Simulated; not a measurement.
# Se4SnCdCu2, r2SCAN0: a self-consistent calculation at fixed positions

Program: an electronic-structure code (development build), plane waves with its own PAW datasets. The cell matches entry 1531985 of the Crystallography Open Database, at 0.996 times its volume per atom.

## Input

Lengths are in Å, energies in eV and positions fractional. Keys for the starting density, mixing and convergence are left out.

```yaml
crystal:
  lattice:
    - [0.0, 5.825881, 0.0]
    - [5.825881, 0.0, 0.0]
    - [2.912941, 2.912941, -5.694308]
  atoms:
    - { symbol: Se, position: [0.39975, 0.39975, 0.7247] }
    - { symbol: Se, position: [0.60025, 0.12445, 0.2753] }
    - { symbol: Se, position: [0.87555, 0.87555, 0.7247] }
    - { symbol: Se, position: [0.12445, 0.60025, 0.2753] }
    - { symbol: Sn, position: [0.5, 0.5, 0.0] }
    - { symbol: Cd, position: [0.0, 0.0, 0.0] }
    - { symbol: Cu, position: [0.75, 0.25, 0.5] }
    - { symbol: Cu, position: [0.25, 0.75, 0.5] }
kpoints:
  mp_grid: { grid: [2, 2, 2], shift: [0, 0, 0] }
magnetization:
  spin_polarized: false
scf:
  occupations: { method: fermi_dirac }
hamiltonian:
  pseudopotentials: { kind: paw }
  xc: r2scan0
total_charge: -1
basis:
  ecutwfc: 500
```

## Result

The hybrid ran on the mesh above. Its free energy and density were then corrected to a 4×4×3 mesh, by adding the change that an r2SCAN run showed between the two meshes.

- Free energy: -49468.2577 eV per cell, -6183.5322 eV per atom (its zero depends on the PAW datasets)
- Valence electrons: 137
- k-points at the start of the run: 4
- Spin: not polarised

Electrons near each atom are the smooth valence density's integral over a sphere (radii in Å: Se 1.40, Sn 1.40, Cd 1.40, Cu 1.40). The spheres may overlap, only waves up to 11 Å⁻¹ are summed, and the values aren't ionic charges.

| Atom | Electrons |
|---|---|
| Se 1 | 15.25 |
| Se 2 | 15.25 |
| Se 3 | 15.25 |
| Se 4 | 15.25 |
| Sn 5 | 12.45 |
| Cd 6 | 18.73 |
| Cu 7 | 18.66 |
| Cu 8 | 18.66 |

Long-wave Fourier components of the smooth valence density, as its integral over the cell times exp(-iG·r), in electrons:

| h k l | d, Å | Re | Im |
|---|---|---|---|
| 0 0 1 | 5.694 | -14.9 | 0.00 |
| 0 1 0 | 5.187 | 3.21 | 0.00 |
| 0 1 1 | 5.187 | 3.20 | 0.00 |
| 1 0 0 | 5.187 | 3.21 | 0.00 |
| 1 0 1 | 5.187 | 3.20 | 0.00 |
| 1 1 1 | 4.120 | -6.52 | 0.00 |
| 1 -1 0 | 4.120 | -6.52 | 0.00 |
| 1 1 0 | 3.338 | 53.7 | 45.8 |
| 1 1 2 | 3.338 | 53.7 | -45.8 |
| 1 -1 1 | 3.338 | 53.7 | 45.8 |
| 1 -1 -1 | 3.338 | 53.7 | -45.8 |
| 0 1 2 | 3.181 | 8.40 | 0.00 |
| 0 1 -1 | 3.181 | 8.40 | 0.00 |
| 1 0 2 | 3.181 | 8.40 | 0.00 |

This state isn't known to be the ground state.
